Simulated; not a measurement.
# Ni4As8, PBE: a self-consistent calculation at fixed positions

Program: an electronic-structure code (development build), plane waves with its own PAW datasets. The cell is strained, with displaced atoms. It was generated, and needn't be a real material.

## Input

Lengths are in Å, energies in eV and positions fractional. Keys for the starting density, mixing and convergence are left out.

```yaml
crystal:
  lattice:
    - [4.928407, -0.064063, 0.206619]
    - [-0.078021, 5.964003, -0.213764]
    - [0.307788, -0.261465, 6.809064]
  atoms:
    - { symbol: Ni, position: [0.001676, 0.006029, 0.002646] }
    - { symbol: Ni, position: [0.001524, 0.996956, 0.505385] }
    - { symbol: Ni, position: [0.49457, 0.499458, 0.247674] }
    - { symbol: Ni, position: [0.482768, 0.5191, 0.742643] }
    - { symbol: As, position: [0.187608, 0.344833, 0.009141] }
    - { symbol: As, position: [0.216894, 0.367336, 0.504644] }
    - { symbol: As, position: [0.800385, 0.644678, 0.012341] }
    - { symbol: As, position: [0.776513, 0.65162, 0.515671] }
    - { symbol: As, position: [0.678203, 0.121351, 0.258433] }
    - { symbol: As, position: [0.693359, 0.134176, 0.747327] }
    - { symbol: As, position: [0.284852, 0.873982, 0.256122] }
    - { symbol: As, position: [0.299378, 0.901585, 0.766171] }
kpoints:
  mp_grid: { grid: [4, 3, 3], shift: [0.0, 0.5, 0.0] }
magnetization:
  spin_polarized: false
scf:
  occupations: { method: fermi_dirac }
  lower_state_search: "off"
hamiltonian:
  pseudopotentials: { kind: paw }
  xc: pbe
basis:
  ecutwfc: 420
```

## Result

- Free energy: -62209.3445 eV per cell, -5184.1120 eV per atom (its zero depends on the PAW datasets)
- Energy extrapolated to zero smearing: -62209.2380 eV per cell
- Valence electrons: 192
- k-points at the start of the run: 19
- Spin: not polarised

Electrons near each atom are the smooth valence density's integral over a sphere (radii in Å: Ni 1.38, As 1.40). The spheres may overlap, only waves up to 11 Å⁻¹ are summed, and the values aren't ionic charges.

| Atom | Electrons |
|---|---|
| Ni 1 | 18.33 |
| Ni 2 | 18.18 |
| Ni 3 | 17.99 |
| Ni 4 | 18.00 |
| As 5 | 14.14 |
| As 6 | 14.09 |
| As 7 | 14.06 |
| As 8 | 14.12 |
| As 9 | 14.12 |
| As 10 | 14.17 |
| As 11 | 14.22 |
| As 12 | 14.31 |

Long-wave Fourier components of the smooth valence density, as the integral over the cell of the density times exp(-iG·r), in electrons:

| h k l | d, Å | Re | Im |
|---|---|---|---|
| 0 0 1 | 6.777 | -0.62 | 0.13 |
| 0 1 0 | 5.950 | 6.44 | 0.16 |
| 1 0 0 | 4.913 | -2.92 | -3.33 |
| 0 1 -1 | 4.641 | 1.67 | -2.45 |
| 0 1 1 | 4.319 | 1.31 | -0.29 |
| 1 0 1 | 4.150 | 4.14 | -1.05 |
| 1 -1 0 | 3.829 | 46.8 | 0.29 |
| 1 0 -1 | 3.825 | 4.41 | -1.18 |
| 1 1 0 | 3.750 | 36.2 | -0.49 |
| 1 -1 1 | 3.508 | -4.20 | -0.56 |
| 0 0 2 | 3.389 | -0.08 | -5.06 |
| 1 1 1 | 3.309 | 0.40 | -4.80 |
| 1 1 -1 | 3.254 | -4.94 | -3.93 |
| 1 -1 -1 | 3.183 | -0.28 | -1.63 |

This state isn't known to be the ground state. Spin polarisation was switched off, and a magnetic state may lie much lower.
